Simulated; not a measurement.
# O4Zn4Rb4, PBE: a self-consistent calculation at fixed positions

Program: an electronic-structure code (development build), plane waves with its own PAW datasets. The cell is a known structure type with other elements put in, then strained and with its atoms displaced. It was generated, and needn't be a real material.

## Input

Lengths are in Å, energies in eV and positions fractional. Keys for the starting density, mixing and convergence are left out.

```yaml
crystal:
  lattice:
    - [0.030779, -0.009572, 5.669027]
    - [4.966248, -4.960241, 2.869647]
    - [4.947873, 4.972645, -2.816049]
  atoms:
    - { symbol: O, position: [0.249325, 0.777228, 0.785788] }
    - { symbol: O, position: [0.963731, 0.817549, 0.196681] }
    - { symbol: O, position: [0.248744, 0.207713, 0.226248] }
    - { symbol: O, position: [0.50015, 0.213067, 0.765704] }
    - { symbol: Zn, position: [0.144471, 0.529545, 0.241255] }
    - { symbol: Zn, position: [0.423508, 0.184494, 0.50014] }
    - { symbol: Zn, position: [0.427884, 0.496456, 0.792073] }
    - { symbol: Zn, position: [0.122402, 0.768216, 0.503274] }
    - { symbol: Rb, position: [0.740021, 0.19312, 0.175471] }
    - { symbol: Rb, position: [0.058893, 0.182497, 0.801137] }
    - { symbol: Rb, position: [0.753347, 0.829096, 0.799181] }
    - { symbol: Rb, position: [0.421591, 0.805568, 0.1949] }
kpoints:
  mp_grid: { grid: [4, 3, 3], shift: [0.5, 0.5, 0.0] }
magnetization:
  spin_polarized: false
scf:
  occupations: { method: cold, width: 0.0439 }
  lower_state_search: "off"
hamiltonian:
  pseudopotentials: { kind: paw }
  xc: pbe
basis:
  ecutwfc: 420
```

## Result

- Free energy: -28614.1366 eV per cell, -2384.5114 eV per atom (its zero depends on the PAW datasets)
- Energy extrapolated to zero smearing: -28614.1366 eV per cell
- Valence electrons: 108
- k-points at the start of the run: 18
- Spin: not polarised

Electrons near each atom are the smooth valence density's integral over a sphere (radii in Å: O 0.95, Zn 1.40, Rb 1.40). The spheres may overlap, only waves up to 11 Å⁻¹ are summed, and the values aren't ionic charges.

| Atom | Electrons |
|---|---|
| O 1 | 5.58 |
| O 2 | 5.55 |
| O 3 | 5.52 |
| O 4 | 5.60 |
| Zn 5 | 11.14 |
| Zn 6 | 11.52 |
| Zn 7 | 11.29 |
| Zn 8 | 11.26 |
| Rb 9 | 7.51 |
| Rb 10 | 7.49 |
| Rb 11 | 7.53 |
| Rb 12 | 7.53 |

Long-wave Fourier components of the smooth valence density, as its integral over the cell times exp(-iG·r), in electrons:

| h k l | d, Å | Re | Im |
|---|---|---|---|
| 0 0 1 | 7.022 | -3.24 | 0.44 |
| 0 1 0 | 7.005 | 1.97 | 2.26 |
| 0 1 -1 | 4.962 | -5.44 | -0.20 |
| 0 1 1 | 4.957 | -1.64 | 0.12 |
| 1 1 0 | 4.944 | 5.90 | 28.3 |
| 1 1 -1 | 4.929 | 1.12 | -22.3 |
| 1 0 0 | 4.915 | -4.68 | -26.7 |
| 1 0 -1 | 4.898 | 4.33 | 25.9 |
| 0 0 2 | 3.511 | -31.6 | 0.50 |
| 1 2 0 | 3.510 | -8.81 | 7.83 |
| 1 1 1 | 3.509 | 6.33 | 0.96 |
| 1 2 -1 | 3.505 | 4.26 | -4.55 |
| 0 2 0 | 3.502 | -27.7 | -6.44 |
| 1 0 1 | 3.499 | -2.37 | -3.83 |

This state isn't known to be the ground state.
